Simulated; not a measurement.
# F4Ca4Sn4, r2SCAN: a self-consistent calculation at fixed positions

Program: an electronic-structure code (development build), plane waves with its own PAW datasets. The cell is a known structure type with other elements put in, at an estimated volume. It was generated, and needn't be a real material.

## Input

Lengths are in Å, energies in eV and positions fractional. Keys for the starting density, mixing and convergence are left out.

```yaml
crystal:
  lattice:
    - [7.74893, 0.0, 0.0]
    - [0.0, 4.594149, 0.0]
    - [0.0, 0.0, 8.616495]
  atoms:
    - { symbol: F, position: [0.648, 0.25, 0.061] }
    - { symbol: F, position: [0.852, 0.75, 0.561] }
    - { symbol: F, position: [0.148, 0.25, 0.439] }
    - { symbol: F, position: [0.352, 0.75, 0.939] }
    - { symbol: Ca, position: [0.518, 0.25, 0.683] }
    - { symbol: Ca, position: [0.982, 0.75, 0.183] }
    - { symbol: Ca, position: [0.018, 0.25, 0.817] }
    - { symbol: Ca, position: [0.482, 0.75, 0.317] }
    - { symbol: Sn, position: [0.268, 0.25, 0.114] }
    - { symbol: Sn, position: [0.232, 0.75, 0.614] }
    - { symbol: Sn, position: [0.768, 0.25, 0.386] }
    - { symbol: Sn, position: [0.732, 0.75, 0.886] }
kpoints:
  mp_grid: { grid: [3, 4, 2], shift: [0.0, 0.5, 0.5] }
magnetization:
  spin_polarized: false
scf:
  occupations: { method: fermi_dirac }
  lower_state_search: "off"
hamiltonian:
  pseudopotentials: { kind: paw }
  xc: r2scan
basis:
  ecutwfc: 500
```

## Result

- Free energy: -34680.2640 eV per cell, -2890.0220 eV per atom (its zero depends on the PAW datasets)
- Energy extrapolated to zero smearing: -34680.1259 eV per cell
- Valence electrons: 124
- k-points at the start of the run: 4
- Spin: not polarised

Electrons near each atom are the smooth valence density's integral over a sphere (radii in Å: F 0.96, Ca 1.40, Sn 1.40). The spheres may overlap, only waves up to 11 Å⁻¹ are summed, and the values aren't ionic charges.

| Atom | Electrons |
|---|---|
| F 1 | 6.61 |
| F 2 | 6.61 |
| F 3 | 6.61 |
| F 4 | 6.61 |
| Ca 5 | 8.35 |
| Ca 6 | 8.35 |
| Ca 7 | 8.35 |
| Ca 8 | 8.35 |
| Sn 9 | 12.09 |
| Sn 10 | 12.09 |
| Sn 11 | 12.09 |
| Sn 12 | 12.09 |

Long-wave Fourier components of the smooth valence density, as its integral over the cell times exp(-iG·r), in electrons:

| h k l | d, Å | Re | Im |
|---|---|---|---|
| 1 0 1 | 5.762 | -5.45 | 0.00 |
| 1 0 -1 | 5.762 | -5.45 | 0.00 |
| 0 0 2 | 4.308 | 5.07 | 0.00 |
| 0 1 1 | 4.054 | -11.1 | 0.00 |
| 0 1 -1 | 4.054 | 11.1 | 0.00 |
| 2 0 0 | 3.874 | -19.2 | 0.00 |
| 1 0 2 | 3.765 | -22.3 | 0.00 |
| 1 0 -2 | 3.765 | 22.3 | 0.00 |
| 1 1 1 | 3.592 | -11.2 | 0.00 |
| 1 1 -1 | 3.592 | -11.2 | 0.00 |
| 1 -1 1 | 3.592 | 11.2 | 0.00 |
| 1 -1 -1 | 3.592 | 11.2 | 0.00 |
| 2 0 1 | 3.534 | 2.43 | 0.00 |
| 2 0 -1 | 3.534 | -2.43 | 0.00 |

This state isn't known to be the ground state.
